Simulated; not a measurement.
# HoO4, PBE: a self-consistent calculation at fixed positions

Program: an electronic-structure code (development build), plane waves with its own PAW datasets. The system is an isolated atom, molecule or cluster in a periodic box.

## Input

Lengths are in Å, energies in eV and positions fractional. Keys for the starting density, mixing and convergence are left out.

```yaml
crystal:
  lattice:
    - [10.724853, 0.0, 0.0]
    - [0.0, 10.724853, 0.0]
    - [0.0, 0.0, 10.724853]
  atoms:
    - { symbol: Ho, position: [0.5, 0.5, 0.5], spin: 4 }
    - { symbol: O, position: [0.62498279, 0.62498279, 0.62498279] }
    - { symbol: O, position: [0.62498279, 0.37501721, 0.37501721] }
    - { symbol: O, position: [0.37501721, 0.62498279, 0.37501721] }
    - { symbol: O, position: [0.37501721, 0.37501721, 0.62498279] }
kpoints:
  mp_grid: { grid: [1, 1, 1], shift: [0.0, 0.0, 0.0] }
magnetization:
  spin_polarized: true
scf:
  occupations: { method: fermi_dirac }
hamiltonian:
  pseudopotentials: { kind: paw }
  xc: pbe
total_charge: 1
basis:
  ecutwfc: 420
```

## Result

- Free energy: -13569.8594 eV per cell, -2713.9719 eV per atom (its zero depends on the PAW datasets)
- Energy extrapolated to zero smearing: -13569.7276 eV per cell
- Valence electrons: 44
- k-points at the start of the run: 1 (the crystal's symmetry wasn't imposed)
- Spin: collinear
- Total spin moment of the cell: about 10.0 μB

Electrons near each atom are the smooth valence density's integral over a sphere (radii in Å: Ho 1.40, O 0.95). The spheres may overlap, only waves up to 11 Å⁻¹ are summed, and the values aren't ionic charges. The spin moments are the program's own, from other spheres that don't overlap.

| Atom | Electrons | Spin moment, μB |
|---|---|---|
| Ho 1 | 18.71 | 3.81 |
| O 2 | 5.16 | 1.37 |
| O 3 | 5.16 | 1.38 |
| O 4 | 5.16 | 1.38 |
| O 5 | 5.16 | 1.39 |

Long-wave Fourier components of the smooth valence density, as its integral over the cell times exp(-iG·r), in electrons:

| h k l | d, Å | Re | Im |
|---|---|---|---|
| 0 0 1 | 10.725 | -35.7 | 0.00 |
| 0 1 0 | 10.725 | -35.7 | 0.01 |
| 1 0 0 | 10.725 | -35.7 | 0.01 |
| 0 1 1 | 7.584 | 29.9 | 0.00 |
| 0 1 -1 | 7.584 | 29.9 | 0.00 |
| 1 0 1 | 7.584 | 29.9 | 0.01 |
| 1 0 -1 | 7.584 | 29.9 | 0.01 |
| 1 1 0 | 7.584 | 29.9 | 0.01 |
| 1 -1 0 | 7.584 | 29.9 | 0.00 |
| 1 1 1 | 6.192 | -25.8 | -7.97 |
| 1 1 -1 | 6.192 | -25.7 | 7.90 |
| 1 -1 1 | 6.192 | -25.8 | 7.92 |
| 1 -1 -1 | 6.192 | -25.8 | -7.94 |
| 0 0 2 | 5.362 | 17.3 | 0.00 |

This state isn't known to be the ground state.
